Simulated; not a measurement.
# V8Fe8, PBE: a self-consistent calculation at fixed positions

Program: an electronic-structure code (development build), plane waves with its own PAW datasets. The cell is disordered. It was generated, and needn't be a real material.

## Input

Lengths are in Å, energies in eV and positions fractional. Keys for the starting density, mixing and convergence are left out.

```yaml
crystal:
  lattice:
    - [6.638932, 1.120794, 0.756003]
    - [0.146821, 6.487417, -0.643131]
    - [0.703113, 0.501514, 5.265901]
  atoms:
    - { symbol: V, position: [0.794797, 0.418606, 0.898002] }
    - { symbol: V, position: [0.309169, 0.978582, 0.849561] }
    - { symbol: V, position: [0.143757, 0.903017, 0.317374] }
    - { symbol: V, position: [0.91233, 0.722008, 0.102386] }
    - { symbol: V, position: [0.44118, 0.535368, 0.3326] }
    - { symbol: V, position: [0.517051, 0.310531, 0.703125] }
    - { symbol: V, position: [0.069197, 0.608313, 0.622964] }
    - { symbol: V, position: [0.774308, 0.170377, 0.27105] }
    - { symbol: Fe, position: [0.031783, 0.26722, 0.474015] }
    - { symbol: Fe, position: [0.953411, 0.050153, 0.814702] }
    - { symbol: Fe, position: [0.497533, 0.886493, 0.403112] }
    - { symbol: Fe, position: [0.75448, 0.53759, 0.47754] }
    - { symbol: Fe, position: [0.298125, 0.616407, 0.95956] }
    - { symbol: Fe, position: [0.790926, 0.877451, 0.553424] }
    - { symbol: Fe, position: [0.62764, 0.972747, 0.983387] }
    - { symbol: Fe, position: [0.344969, 0.233361, 0.160394] }
kpoints:
  mp_grid: { grid: [3, 3, 4], shift: [0.5, 0.0, 0.0] }
magnetization:
  spin_polarized: false
scf:
  occupations: { method: fermi_dirac }
  lower_state_search: "off"
hamiltonian:
  pseudopotentials: { kind: paw }
  xc: pbe
basis:
  ecutwfc: 420
```

## Result

- Free energy: -59135.0554 eV per cell, -3695.9410 eV per atom (its zero depends on the PAW datasets)
- Energy extrapolated to zero smearing: -59134.6128 eV per cell
- Valence electrons: 232
- k-points at the start of the run: 19
- Spin: not polarised

Electrons near each atom are the smooth valence density's integral over a sphere (radii in Å: V 1.40, Fe 1.40). The spheres may overlap, only waves up to 11 Å⁻¹ are summed, and the values aren't ionic charges.

| Atom | Electrons |
|---|---|
| V 1 | 12.36 |
| V 2 | 12.34 |
| V 3 | 12.46 |
| V 4 | 12.40 |
| V 5 | 12.39 |
| V 6 | 12.30 |
| V 7 | 12.39 |
| V 8 | 12.43 |
| Fe 9 | 16.09 |
| Fe 10 | 16.13 |
| Fe 11 | 15.95 |
| Fe 12 | 16.20 |
| Fe 13 | 15.80 |
| Fe 14 | 16.31 |
| Fe 15 | 16.18 |
| Fe 16 | 15.91 |

Long-wave Fourier components of the smooth valence density, as the integral over the cell of the density times exp(-iG·r), in electrons:

| h k l | d, Å | Re | Im |
|---|---|---|---|
| 1 0 0 | 6.442 | 1.14 | 15.4 |
| 0 1 0 | 6.412 | 14.7 | 4.68 |
| 0 0 1 | 5.154 | -10.4 | -5.04 |
| 1 1 0 | 5.024 | 1.53 | 6.22 |
| 1 0 1 | 4.655 | -19.9 | -2.89 |
| 1 -1 0 | 4.181 | -1.36 | 1.91 |
| 0 1 -1 | 4.115 | 9.93 | -2.88 |
| 1 1 1 | 3.936 | 3.62 | 28.7 |
| 0 1 1 | 3.926 | 11.9 | -3.28 |
| 1 -1 1 | 3.619 | -8.88 | -11.0 |
| 1 0 -1 | 3.596 | -4.79 | -29.3 |
| 1 1 -1 | 3.334 | 11.3 | 14.5 |
| 2 0 0 | 3.221 | -3.59 | 24.7 |
| 0 2 0 | 3.206 | 17.9 | 4.86 |

This state isn't known to be the ground state. Spin polarisation was switched off, and a magnetic state may lie much lower.
